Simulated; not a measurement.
# Zn2Al4Se8, PBE: a self-consistent calculation at fixed positions

Program: an electronic-structure code (development build), plane waves with its own PAW datasets. The cell is a slab in vacuum. It was generated, and needn't be a real material.

## Input

Lengths are in Å, energies in eV and positions fractional. Keys for the starting density, mixing and convergence are left out.

```yaml
crystal:
  lattice:
    - [6.674177, 0.0, 0.0]
    - [2.031381, 5.186376, 0.0]
    - [0.0, 0.0, 23.12943503]
  atoms:
    - { symbol: Zn, position: [0.260079, 0.859809, 0.41966217] }
    - { symbol: Zn, position: [0.59292, 0.70653, 0.63631231] }
    - { symbol: Al, position: [0.824212, 0.587043, 0.47656969] }
    - { symbol: Al, position: [0.21341, 0.375192, 0.69509308] }
    - { symbol: Se, position: [0.114129, 0.186602, 0.49451321] }
    - { symbol: Se, position: [0.720528, 0.377941, 0.30490692] }
    - { symbol: Se, position: [0.508708, 0.49931, 0.44066116] }
    - { symbol: Se, position: [0.972404, 0.230731, 0.65521355] }
    - { symbol: Se, position: [0.94367, 0.693448, 0.39819746] }
    - { symbol: Se, position: [0.289739, 0.602515, 0.61020946] }
    - { symbol: Se, position: [0.327688, 0.096147, 0.34789367] }
    - { symbol: Se, position: [0.699448, 0.920234, 0.55813751] }
    - { symbol: Al, position: [0.994368, 0.53387, 0.30914541] }
    - { symbol: Al, position: [0.44604, 0.257606, 0.51266929] }
kpoints:
  mp_grid: { grid: [3, 4, 1], shift: [0.0, 0.0, 0.0] }
magnetization:
  spin_polarized: false
scf:
  occupations: { method: fermi_dirac }
hamiltonian:
  pseudopotentials: { kind: paw }
  xc: pbe
basis:
  ecutwfc: 420
efield:
  axis: 3
  dipole_correction: true
  amplitude: -0.045
```

## Result

- Free energy: -52541.4699 eV per cell, -3752.9621 eV per atom (its zero depends on the PAW datasets)
- Energy extrapolated to zero smearing: -52541.3314 eV per cell
- Valence electrons: 164
- k-points at the start of the run: 7
- Spin: not polarised

Electrons near each atom are the smooth valence density's integral over a sphere (radii in Å: Zn 1.40, Al 1.40, Se 1.40). The spheres may overlap, only waves up to 11 Å⁻¹ are summed, and the values aren't ionic charges.

| Atom | Electrons |
|---|---|
| Zn 1 | 11.70 |
| Zn 2 | 11.06 |
| Al 3 | 2.38 |
| Al 4 | 1.99 |
| Se 5 | 15.15 |
| Se 6 | 14.83 |
| Se 7 | 15.33 |
| Se 8 | 14.93 |
| Se 9 | 15.33 |
| Se 10 | 14.97 |
| Se 11 | 14.90 |
| Se 12 | 15.15 |
| Al 13 | 2.10 |
| Al 14 | 2.27 |

Long-wave Fourier components of the smooth valence density, as its integral over the cell times exp(-iG·r), in electrons:

| h k l | d, Å | Re | Im |
|---|---|---|---|
| 0 0 1 | 23.129 | -120 | -11.7 |
| 0 0 2 | 11.565 | 28.5 | 9.75 |
| 0 0 3 | 7.710 | 34.6 | -1.58 |
| 1 0 0 | 6.215 | -1.42 | -5.57 |
| 1 0 1 | 6.002 | 2.28 | 13.8 |
| 1 0 -1 | 6.002 | 1.50 | 4.11 |
| 0 0 4 | 5.782 | -38.3 | 4.46 |
| 1 0 2 | 5.474 | 6.77 | -12.8 |
| 1 0 -2 | 5.474 | -11.2 | -10.6 |
| 0 1 0 | 5.186 | -9.38 | -0.12 |
| 0 1 1 | 5.061 | -3.68 | -5.42 |
| 0 1 -1 | 5.061 | 9.25 | -8.64 |
| 1 1 0 | 4.973 | 4.09 | -28.1 |
| 1 1 1 | 4.862 | -3.01 | 16.1 |

This state isn't known to be the ground state.
